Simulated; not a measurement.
# P4Ir4Ba2, r2SCAN: a self-consistent calculation at fixed positions

Program: an electronic-structure code (development build), plane waves with its own PAW datasets. The cell is strained, with displaced atoms. It was generated, and needn't be a real material.

## Input

Lengths are in Å, energies in eV and positions fractional. Keys for the starting density, mixing and convergence are left out.

```yaml
crystal:
  lattice:
    - [-1.954459, 1.94775, 6.217747]
    - [3.901212, -0.004308, -0.001066]
    - [-0.008616, 7.810628, -0.008865]
  atoms:
    - { symbol: P, position: [0.67981, 0.324266, 0.312274] }
    - { symbol: P, position: [0.702852, 0.342553, 0.813254] }
    - { symbol: P, position: [0.306803, 0.686329, 0.179468] }
    - { symbol: P, position: [0.311917, 0.629998, 0.66397] }
    - { symbol: Ir, position: [0.500906, 0.227918, 0.615267] }
    - { symbol: Ir, position: [0.506978, 0.247484, 0.118166] }
    - { symbol: Ir, position: [0.487897, 0.733964, 0.897946] }
    - { symbol: Ir, position: [0.522897, 0.779405, 0.353386] }
    - { symbol: Ba, position: [0.000849, 0.047528, 0.990215] }
    - { symbol: Ba, position: [0.990572, 0.997342, 0.505211] }
kpoints:
  mp_grid: { grid: [3, 5, 3], shift: [0.5, 0.5, 0.5] }
magnetization:
  spin_polarized: false
scf:
  occupations: { method: fermi_dirac, width: 0.1005 }
  lower_state_search: "off"
hamiltonian:
  pseudopotentials: { kind: paw }
  xc: r2scan
basis:
  ecutwfc: 500
```

## Result

- Free energy: -62768.2212 eV per cell, -6276.8221 eV per atom (its zero depends on the PAW datasets)
- Energy extrapolated to zero smearing: -62768.1472 eV per cell
- Valence electrons: 108
- k-points at the start of the run: 23
- Spin: not polarised

Electrons near each atom are the smooth valence density's integral over a sphere (radii in Å: P 1.39, Ir 1.40, Ba 1.40). The spheres may overlap, only waves up to 11 Å⁻¹ are summed, and the values aren't ionic charges.

| Atom | Electrons |
|---|---|
| P 1 | 6.11 |
| P 2 | 5.23 |
| P 3 | 5.73 |
| P 4 | 5.24 |
| Ir 5 | 16.51 |
| Ir 6 | 16.77 |
| Ir 7 | 16.52 |
| Ir 8 | 16.79 |
| Ba 9 | 7.42 |
| Ba 10 | 7.41 |

Long-wave Fourier components of the smooth valence density, as the integral over the cell of the density times exp(-iG·r), in electrons:

| h k l | d, Å | Re | Im |
|---|---|---|---|
| 0 0 1 | 7.457 | 2.52 | -2.71 |
| 1 0 0 | 6.219 | -50.0 | 2.14 |
| 1 0 1 | 5.679 | -0.07 | 2.26 |
| 1 0 -1 | 4.201 | -4.24 | -5.09 |
| 0 0 2 | 3.728 | 5.53 | -1.15 |
| 1 0 2 | 3.724 | 1.44 | 0.29 |
| 1 -1 0 | 3.723 | 0.33 | 1.85 |
| 0 1 0 | 3.722 | 6.70 | -1.71 |
| 1 -1 1 | 3.459 | 2.32 | 4.00 |
| 0 1 1 | 3.453 | -0.70 | -0.68 |
| 2 0 1 | 3.232 | -2.37 | 0.22 |
| 0 1 -1 | 3.220 | -5.11 | 2.81 |
| 1 -1 -1 | 3.216 | -0.66 | 1.92 |
| 2 0 0 | 3.110 | 41.8 | -1.93 |

This state isn't known to be the ground state.
